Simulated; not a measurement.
# Tl2GeSe4, PBE: a self-consistent calculation at fixed positions

Program: an electronic-structure code (development build), plane waves with its own PAW datasets. The cell is a known structure type with other elements put in, at an estimated volume. It was generated, and needn't be a real material.

## Input

Lengths are in Å, energies in eV and positions fractional. Keys for the starting density, mixing and convergence are left out.

```yaml
crystal:
  lattice:
    - [0.0, 5.779985, 0.0]
    - [5.779985, 0.0, 0.0]
    - [2.889992, 2.889992, -5.729448]
  atoms:
    - { symbol: Tl, position: [0.25, 0.75, 0.5] }
    - { symbol: Ge, position: [0.75, 0.25, 0.5] }
    - { symbol: Se, position: [0.8816, 0.3103, 0.7628] }
    - { symbol: Se, position: [0.6897, 0.6444, 0.2372] }
    - { symbol: Se, position: [0.3556, 0.9269, 0.7628] }
    - { symbol: Se, position: [0.0731, 0.1184, 0.2372] }
    - { symbol: Tl, position: [0.5, 0.5, 0.0] }
kpoints:
  mp_grid: { grid: [4, 4, 3], shift: [0.0, 0.0, 0.5] }
magnetization:
  spin_polarized: false
scf:
  occupations: { method: fermi_dirac }
  lower_state_search: "off"
hamiltonian:
  pseudopotentials: { kind: paw }
  xc: pbe
basis:
  ecutwfc: 420
```

## Result

- Free energy: -49060.0205 eV per cell, -7008.5744 eV per atom (its zero depends on the PAW datasets)
- Energy extrapolated to zero smearing: -49059.9523 eV per cell
- Valence electrons: 104
- k-points at the start of the run: 26
- Spin: not polarised

Electrons near each atom are the smooth valence density's integral over a sphere (radii in Å: Tl 1.40, Ge 1.40, Se 1.40). The spheres may overlap, only waves up to 11 Å⁻¹ are summed, and the values aren't ionic charges.

| Atom | Electrons |
|---|---|
| Tl 1 | 11.37 |
| Ge 2 | 13.05 |
| Se 3 | 15.01 |
| Se 4 | 15.01 |
| Se 5 | 15.01 |
| Se 6 | 15.01 |
| Tl 7 | 11.35 |

Long-wave Fourier components of the smooth valence density, as its integral over the cell times exp(-iG·r), in electrons:

| h k l | d, Å | Re | Im |
|---|---|---|---|
| 0 0 1 | 5.729 | -7.72 | 0.00 |
| 0 1 0 | 5.161 | -1.21 | -6.96 |
| 0 1 1 | 5.161 | -1.21 | 6.96 |
| 1 0 0 | 5.161 | -1.21 | 6.96 |
| 1 0 1 | 5.161 | -1.21 | -6.96 |
| 1 1 1 | 4.087 | -9.50 | 0.00 |
| 1 -1 0 | 4.087 | -9.50 | 0.00 |
| 1 -1 1 | 3.327 | 25.6 | -43.0 |
| 1 -1 -1 | 3.327 | 25.6 | 43.0 |
| 1 1 0 | 3.327 | 25.5 | -43.0 |
| 1 1 2 | 3.327 | 25.6 | 43.0 |
| 1 0 -1 | 3.187 | -13.4 | 2.43 |
| 0 1 2 | 3.187 | -13.4 | 2.44 |
| 0 1 -1 | 3.187 | -13.4 | -2.43 |

This state isn't known to be the ground state.
